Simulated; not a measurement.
# Ge2Ag2Au2, a composed functional: a self-consistent calculation at fixed positions

Program: an electronic-structure code (development build), plane waves with its own PAW datasets. The cell is a known structure type with other elements put in, at an estimated volume. It was generated, and needn't be a real material.

## Input

Lengths are in Å, energies in eV and positions fractional. Keys for the starting density, mixing and convergence are left out.

```yaml
crystal:
  lattice:
    - [2.111572, 3.65735, 0.0]
    - [-2.111572, 3.65735, 0.0]
    - [0.0, 0.0, 7.315626]
  atoms:
    - { symbol: Ge, position: [0.3333, 0.3334, 0.4582] }
    - { symbol: Ge, position: [0.6666, 0.6667, 0.9582] }
    - { symbol: Ag, position: [0.3333, 0.3334, 0.0014] }
    - { symbol: Ag, position: [0.6666, 0.6667, 0.5014] }
    - { symbol: Au, position: [0.0, 0.0, 0.25] }
    - { symbol: Au, position: [0.0, 0.0, 0.75] }
kpoints:
  mp_grid: { grid: [5, 5, 3], shift: [0.0, 0.0, 0.0] }
magnetization:
  spin_polarized: false
scf:
  occupations: { method: methfessel_paxton, width: 0.0592 }
  lower_state_search: "off"
hamiltonian:
  pseudopotentials: { kind: paw }
  xc: { exchange: slater, correlation: lda }
basis:
  ecutwfc: 420
```

## Result

- Free energy: -49075.7474 eV per cell, -8179.2912 eV per atom (its zero depends on the PAW datasets)
- Energy extrapolated to zero smearing: -49075.7473 eV per cell
- Valence electrons: 104
- k-points at the start of the run: 24
- Spin: not polarised

Electrons near each atom are the smooth valence density's integral over a sphere (radii in Å: Ge 1.40, Ag 1.40, Au 1.40). The spheres may overlap, only waves up to 11 Å⁻¹ are summed, and the values aren't ionic charges.

| Atom | Electrons |
|---|---|
| Ge 1 | 12.99 |
| Ge 2 | 12.99 |
| Ag 3 | 18.27 |
| Ag 4 | 18.27 |
| Au 5 | 17.72 |
| Au 6 | 17.72 |

Long-wave Fourier components of the smooth valence density, as its integral over the cell times exp(-iG·r), in electrons:

| h k l | d, Å | Re | Im |
|---|---|---|---|
| 0 0 2 | 3.658 | 19.7 | 10.2 |
| 1 1 0 | 3.657 | 2.31 | 0.00 |
| 0 1 0 | 3.657 | 2.29 | 0.01 |
| 1 0 0 | 3.657 | 2.29 | -0.01 |
| 1 1 1 | 3.271 | 4.71 | 6.27 |
| 1 1 -1 | 3.271 | -4.71 | 6.27 |
| 0 1 1 | 3.271 | -4.71 | -6.27 |
| 0 1 -1 | 3.271 | 4.70 | -6.27 |
| 1 0 1 | 3.271 | -4.70 | -6.27 |
| 1 0 -1 | 3.271 | 4.71 | -6.27 |
| 1 1 2 | 2.586 | -38.9 | -4.19 |
| 1 1 -2 | 2.586 | -38.9 | 4.19 |
| 0 1 2 | 2.586 | -38.9 | -4.19 |
| 0 1 -2 | 2.586 | -38.9 | 4.20 |

This state isn't known to be the ground state.
